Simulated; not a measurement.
# Hg4W4, r2SCAN: a self-consistent calculation at fixed positions

Program: an electronic-structure code (development build), plane waves with its own PAW datasets. The cell is a known structure type with other elements put in, at an estimated volume. It was generated, and needn't be a real material.

## Input

Lengths are in Å, energies in eV and positions fractional. Keys for the starting density, mixing and convergence are left out.

```yaml
crystal:
  lattice:
    - [7.225561, 0.0, 0.0]
    - [0.0, 6.032282, 0.0]
    - [0.0, 0.0, 3.848191]
  atoms:
    - { symbol: Hg, position: [0.1136, 0.25, 0.2456] }
    - { symbol: Hg, position: [0.3864, 0.75, 0.7456] }
    - { symbol: Hg, position: [0.6136, 0.25, 0.2544] }
    - { symbol: Hg, position: [0.8864, 0.75, 0.7544] }
    - { symbol: W, position: [0.3592, 0.25, 0.5955] }
    - { symbol: W, position: [0.1408, 0.75, 0.0955] }
    - { symbol: W, position: [0.8592, 0.25, 0.9045] }
    - { symbol: W, position: [0.6408, 0.75, 0.4045] }
kpoints:
  mp_grid: { grid: [3, 3, 5], shift: [0.0, 0.5, 0.5] }
magnetization:
  spin_polarized: false
scf:
  occupations: { method: fermi_dirac, width: 0.022 }
  lower_state_search: "off"
hamiltonian:
  pseudopotentials: { kind: paw }
  xc: r2scan
basis:
  ecutwfc: 500
```

## Result

- Free energy: -96872.0723 eV per cell, -12109.0090 eV per atom (its zero depends on the PAW datasets)
- Energy extrapolated to zero smearing: -96872.0682 eV per cell
- Valence electrons: 136
- k-points at the start of the run: 12
- Spin: not polarised

Electrons near each atom are the smooth valence density's integral over a sphere (radii in Å: Hg 1.40, W 1.40). The spheres may overlap, only waves up to 11 Å⁻¹ are summed, and the values aren't ionic charges.

| Atom | Electrons |
|---|---|
| Hg 1 | 19.43 |
| Hg 2 | 19.43 |
| Hg 3 | 19.43 |
| Hg 4 | 19.43 |
| W 5 | 12.69 |
| W 6 | 12.69 |
| W 7 | 12.69 |
| W 8 | 12.69 |

Long-wave Fourier components of the smooth valence density, as its integral over the cell times exp(-iG·r), in electrons:

| h k l | d, Å | Re | Im |
|---|---|---|---|
| 2 0 0 | 3.613 | 1.33 | 0.00 |
| 1 0 1 | 3.397 | 18.5 | 0.00 |
| 1 0 -1 | 3.397 | 18.5 | 0.00 |
| 0 1 1 | 3.244 | -35.4 | 0.00 |
| 0 1 -1 | 3.244 | 35.4 | 0.00 |
| 2 1 0 | 3.099 | -21.1 | 0.00 |
| 2 -1 0 | 3.099 | 21.1 | 0.00 |
| 0 2 0 | 3.016 | -79.8 | 0.00 |
| 1 1 1 | 2.960 | 17.6 | 0.00 |
| 1 1 -1 | 2.960 | 17.6 | 0.00 |
| 1 -1 1 | 2.960 | -17.6 | 0.00 |
| 1 -1 -1 | 2.960 | -17.6 | 0.00 |
| 2 0 1 | 2.634 | -56.8 | 0.00 |
| 2 0 -1 | 2.634 | 56.8 | 0.00 |

This state isn't known to be the ground state.
